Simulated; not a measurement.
# F5Ba2O2Pd2K, a composed functional: a self-consistent calculation at fixed positions

Program: an electronic-structure code (development build), plane waves with its own PAW datasets. The cell is a stack of two films. It was generated, and needn't be a real material.

## Input

Lengths are in Å, energies in eV and positions fractional. Keys for the starting density, mixing and convergence are left out.

```yaml
crystal:
  lattice:
    - [4.268638, -0.004585, -0.010779]
    - [-0.004585, 4.275995, -0.010687]
    - [-0.030093, -0.029838, 11.900673]
  atoms:
    - { symbol: F, position: [0.191607, 0.347687, 0.382586] }
    - { symbol: F, position: [0.648844, 0.840684, 0.372254] }
    - { symbol: Ba, position: [0.152723, 0.89897, 0.241093] }
    - { symbol: Ba, position: [0.655625, 0.352883, 0.50729] }
    - { symbol: O, position: [0.649301, 0.842753, 0.081861] }
    - { symbol: O, position: [0.162568, 0.34593, 0.07987] }
    - { symbol: Pd, position: [0.668684, 0.375168, 0.079133] }
    - { symbol: F, position: [0.961808, 0.938326, 0.693846] }
    - { symbol: F, position: [0.991923, 0.472664, 0.878212] }
    - { symbol: F, position: [0.4263, 0.432527, 0.679142] }
    - { symbol: K, position: [0.472899, 0.93575, 0.871728] }
    - { symbol: Pd, position: [0.980872, 0.428109, 0.70074] }
kpoints:
  mp_grid: { grid: [4, 4, 2], shift: [0.5, 0.5, 0.5] }
magnetization:
  spin_polarized: false
scf:
  occupations: { method: fermi_dirac }
  lower_state_search: "off"
hamiltonian:
  pseudopotentials: { kind: paw }
  xc: { exchange: r2scan, correlation: pbe }
basis:
  ecutwfc: 500
```

## Result

- Free energy: -32632.8742 eV per cell, -2719.4062 eV per atom (its zero depends on the PAW datasets)
- Energy extrapolated to zero smearing: -32632.7673 eV per cell
- Valence electrons: 112
- k-points at the start of the run: 16
- Spin: not polarised

Electrons near each atom are the smooth valence density's integral over a sphere (radii in Å: F 0.96, Ba 1.40, O 0.95, Pd 1.40, K 1.40). The spheres may overlap, only waves up to 11 Å⁻¹ are summed, and the values aren't ionic charges.

| Atom | Electrons |
|---|---|
| F 1 | 6.76 |
| F 2 | 6.76 |
| Ba 3 | 7.37 |
| Ba 4 | 7.48 |
| O 5 | 5.58 |
| O 6 | 5.52 |
| Pd 7 | 17.11 |
| F 8 | 6.72 |
| F 9 | 6.70 |
| F 10 | 6.82 |
| K 11 | 7.82 |
| Pd 12 | 17.43 |

Long-wave Fourier components of the smooth valence density, as its integral over the cell times exp(-iG·r), in electrons:

| h k l | d, Å | Re | Im |
|---|---|---|---|
| 0 0 1 | 11.900 | 7.48 | 7.81 |
| 0 0 2 | 5.950 | -7.17 | -15.6 |
| 0 1 0 | 4.276 | -22.3 | -15.9 |
| 1 0 0 | 4.269 | 6.01 | 11.0 |
| 0 1 -1 | 4.030 | -4.99 | 10.6 |
| 1 0 -1 | 4.024 | -6.76 | -9.01 |
| 0 1 1 | 4.018 | 2.92 | -12.3 |
| 1 0 1 | 4.011 | -4.99 | 21.3 |
| 0 0 3 | 3.967 | 17.6 | -31.2 |
| 0 1 -2 | 3.481 | 9.13 | -21.5 |
| 1 0 -2 | 3.477 | -29.4 | 14.4 |
| 0 1 2 | 3.464 | -16.0 | 6.58 |
| 1 0 2 | 3.460 | -8.61 | 8.98 |
| 1 -1 0 | 3.024 | -6.45 | 5.27 |

This state isn't known to be the ground state.
